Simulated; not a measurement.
# RhLa2In8, PBE: a self-consistent calculation at fixed positions

Program: an electronic-structure code (development build), plane waves with its own PAW datasets. The cell matches entry 4000241 of the Crystallography Open Database, at 0.984 times its volume per atom.

## Input

Lengths are in Å, energies in eV and positions fractional. Keys for the starting density, mixing and convergence are left out.

```yaml
crystal:
  lattice:
    - [4.672126, 0.0, 0.0]
    - [0.0, 4.672126, 0.0]
    - [0.0, 0.0, 12.276017]
  atoms:
    - { symbol: Rh, position: [0.0, 0.0, 0.0] }
    - { symbol: La, position: [0.0, 0.0, 0.30627] }
    - { symbol: La, position: [0.0, 0.0, 0.69373] }
    - { symbol: In, position: [0.5, 0.0, 0.5] }
    - { symbol: In, position: [0.0, 0.5, 0.5] }
    - { symbol: In, position: [0.5, 0.0, 0.11788] }
    - { symbol: In, position: [0.0, 0.5, 0.11788] }
    - { symbol: In, position: [0.5, 0.0, 0.88212] }
    - { symbol: In, position: [0.0, 0.5, 0.88212] }
    - { symbol: In, position: [0.5, 0.5, 0.30368] }
    - { symbol: In, position: [0.5, 0.5, 0.69632] }
kpoints:
  mp_grid: { grid: [4, 4, 2], shift: [0.5, 0.5, 0.0] }
magnetization:
  spin_polarized: false
scf:
  occupations: { method: fermi_dirac }
  lower_state_search: "off"
hamiltonian:
  pseudopotentials: { kind: paw }
  xc: pbe
basis:
  ecutwfc: 420
```

## Result

- Free energy: -63690.9491 eV per cell, -5790.0863 eV per atom (its zero depends on the PAW datasets)
- Energy extrapolated to zero smearing: -63690.8589 eV per cell
- Valence electrons: 143
- k-points at the start of the run: 6
- Spin: not polarised

Electrons near each atom are the smooth valence density's integral over a sphere (radii in Å: Rh 1.40, La 1.40, In 1.40). The spheres may overlap, only waves up to 11 Å⁻¹ are summed, and the values aren't ionic charges.

| Atom | Electrons |
|---|---|
| Rh 1 | 16.35 |
| La 2 | 8.31 |
| La 3 | 8.31 |
| In 4 | 11.46 |
| In 5 | 11.46 |
| In 6 | 11.54 |
| In 7 | 11.54 |
| In 8 | 11.54 |
| In 9 | 11.54 |
| In 10 | 11.48 |
| In 11 | 11.48 |

Long-wave Fourier components of the smooth valence density, as its integral over the cell times exp(-iG·r), in electrons:

| h k l | d, Å | Re | Im |
|---|---|---|---|
| 0 0 1 | 12.276 | 13.0 | 0.00 |
| 0 0 2 | 6.138 | 11.3 | 0.00 |
| 0 1 0 | 4.672 | 7.77 | 0.00 |
| 1 0 0 | 4.672 | 7.77 | 0.00 |
| 0 1 1 | 4.367 | 15.6 | 0.00 |
| 0 1 -1 | 4.367 | 15.6 | 0.00 |
| 1 0 1 | 4.367 | 15.6 | 0.00 |
| 1 0 -1 | 4.367 | 15.6 | 0.00 |
| 0 0 3 | 4.092 | -1.81 | 0.00 |
| 0 1 2 | 3.718 | 18.2 | 0.00 |
| 0 1 -2 | 3.718 | 18.2 | 0.00 |
| 1 0 2 | 3.718 | 18.2 | 0.00 |
| 1 0 -2 | 3.718 | 18.2 | 0.00 |
| 1 1 0 | 3.304 | -12.0 | 0.00 |

This state isn't known to be the ground state.
